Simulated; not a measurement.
# Yb2Au2Sb2F, PBE: a self-consistent calculation at fixed positions

Program: an electronic-structure code (development build), plane waves with its own PAW datasets. The cell is a crystal's, with a point defect. It was generated, and needn't be a real material.

## Input

Lengths are in Å, energies in eV and positions fractional. Keys for the starting density, mixing and convergence are left out.

```yaml
crystal:
  lattice:
    - [4.644962, 0.000163, -0.000447]
    - [-2.32234, 4.024757, 5.5e-05]
    - [-0.000802, -0.000349, 8.344666]
  atoms:
    - { symbol: Yb, position: [0.013021, 0.020535, 0.277658] }
    - { symbol: Yb, position: [0.97469, 0.986245, 0.758557] }
    - { symbol: Au, position: [0.319179, 0.636865, 0.04525] }
    - { symbol: Au, position: [0.655445, 0.351579, 0.537841] }
    - { symbol: Sb, position: [0.346308, 0.713161, 0.483036] }
    - { symbol: Sb, position: [0.692148, 0.350209, 0.95628] }
    - { symbol: F, position: [0.316781, 0.633732, 0.738585] }
kpoints:
  mp_grid: { grid: [5, 5, 2], shift: [0.0, 0.0, 0.0] }
magnetization:
  spin_polarized: false
scf:
  occupations: { method: fermi_dirac }
  lower_state_search: "off"
hamiltonian:
  pseudopotentials: { kind: paw }
  xc: pbe
basis:
  ecutwfc: 420
```

## Result

- Free energy: -67669.8786 eV per cell, -9667.1255 eV per atom (its zero depends on the PAW datasets)
- Energy extrapolated to zero smearing: -67669.7565 eV per cell
- Valence electrons: 123
- k-points at the start of the run: 26
- Spin: not polarised

Electrons near each atom are the smooth valence density's integral over a sphere (radii in Å: Yb 1.40, Au 1.40, Sb 1.40, F 0.96). The spheres may overlap, only waves up to 11 Å⁻¹ are summed, and the values aren't ionic charges.

| Atom | Electrons |
|---|---|
| Yb 1 | 21.94 |
| Yb 2 | 21.97 |
| Au 3 | 17.87 |
| Au 4 | 17.95 |
| Sb 5 | 13.27 |
| Sb 6 | 13.21 |
| F 7 | 6.71 |

Long-wave Fourier components of the smooth valence density, as its integral over the cell times exp(-iG·r), in electrons:

| h k l | d, Å | Re | Im |
|---|---|---|---|
| 0 0 1 | 8.345 | -3.78 | 8.53 |
| 0 0 2 | 4.172 | 2.45 | 1.32 |
| 0 1 0 | 4.025 | 6.68 | 4.85 |
| 1 0 0 | 4.023 | 10.9 | -3.98 |
| 1 -1 0 | 4.023 | 11.3 | 6.30 |
| 0 1 -1 | 3.625 | -6.56 | 7.12 |
| 0 1 1 | 3.625 | -5.43 | -1.64 |
| 1 0 -1 | 3.624 | 10.8 | -1.51 |
| 1 -1 -1 | 3.624 | -5.41 | 10.4 |
| 1 0 1 | 3.624 | -6.48 | -7.17 |
| 1 -1 1 | 3.624 | 2.24 | 5.60 |
| 0 1 -2 | 2.897 | -49.2 | -13.7 |
| 0 1 2 | 2.897 | -42.4 | 9.65 |
| 1 0 -2 | 2.897 | -41.2 | -7.11 |

This state isn't known to be the ground state.
